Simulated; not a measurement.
# Pd4Pb2La4, a composed functional: a self-consistent calculation at fixed positions

Program: an electronic-structure code (development build), plane waves with its own PAW datasets. The cell matches entry 1532870 of the Crystallography Open Database, at 1.016 times its volume per atom.

## Input

Lengths are in Å, energies in eV and positions fractional. Keys for the starting density, mixing and convergence are left out.

```yaml
crystal:
  lattice:
    - [7.993265, 0.0, 0.0]
    - [0.0, 7.993265, 0.0]
    - [0.0, 0.0, 3.954561]
  atoms:
    - { symbol: Pd, position: [0.3767, 0.8767, 0.0] }
    - { symbol: Pd, position: [0.1233, 0.3767, 0.0] }
    - { symbol: Pd, position: [0.6233, 0.1233, 0.0] }
    - { symbol: Pd, position: [0.8767, 0.6233, 0.0] }
    - { symbol: Pb, position: [0.0, 0.0, 0.0] }
    - { symbol: Pb, position: [0.5, 0.5, 0.0] }
    - { symbol: La, position: [0.1778, 0.6778, 0.5] }
    - { symbol: La, position: [0.3222, 0.1778, 0.5] }
    - { symbol: La, position: [0.8222, 0.3222, 0.5] }
    - { symbol: La, position: [0.6778, 0.8222, 0.5] }
kpoints:
  mp_grid: { grid: [1, 1, 3], shift: [0, 0, 0] }
magnetization:
  spin_polarized: false
scf:
  occupations: { method: gaussian, width: 0.018 }
hamiltonian:
  pseudopotentials: { kind: paw }
  xc:
    exchange: pbe
    correlation: pbe
    exx: { coeff: 0.199, omega: 0.223 }
basis:
  ecutwfc: 420
```

## Result

The hybrid ran on the mesh above. Its free energy and density were then corrected to a 3×3×5 mesh, by adding the change that a PBE run showed between the two meshes.

- Free energy: -76741.8090 eV per cell, -7674.1809 eV per atom (its zero depends on the PAW datasets)
- Valence electrons: 144
- k-points at the start of the run: 2
- Spin: not polarised

Electrons near each atom are the smooth valence density's integral over a sphere (radii in Å: Pd 1.40, Pb 1.40, La 1.40). The spheres may overlap, only waves up to 11 Å⁻¹ are summed, and the values aren't ionic charges.

| Atom | Electrons |
|---|---|
| Pd 1 | 17.37 |
| Pd 2 | 17.37 |
| Pd 3 | 17.37 |
| Pd 4 | 17.37 |
| Pb 5 | 12.08 |
| Pb 6 | 12.08 |
| La 7 | 8.17 |
| La 8 | 8.17 |
| La 9 | 8.17 |
| La 10 | 8.17 |

Long-wave Fourier components of the smooth valence density, as its integral over the cell times exp(-iG·r), in electrons:

| h k l | d, Å | Re | Im |
|---|---|---|---|
| 1 1 0 | 5.652 | -15.4 | 0.00 |
| 1 -1 0 | 5.652 | -15.4 | 0.00 |
| 0 2 0 | 3.997 | 5.93 | 0.00 |
| 2 0 0 | 3.997 | 5.93 | 0.00 |
| 0 0 1 | 3.955 | 51.7 | 0.00 |
| 1 2 0 | 3.575 | 22.3 | 0.00 |
| 1 -2 0 | 3.575 | -22.3 | 0.00 |
| 2 1 0 | 3.575 | -22.3 | 0.00 |
| 2 -1 0 | 3.575 | 22.3 | 0.00 |
| 1 1 1 | 3.240 | -5.75 | 0.00 |
| 1 1 -1 | 3.240 | -5.75 | 0.00 |
| 1 -1 1 | 3.240 | -5.75 | 0.00 |
| 1 -1 -1 | 3.240 | -5.75 | 0.00 |
| 2 2 0 | 2.826 | 19.4 | 0.00 |

This state isn't known to be the ground state.
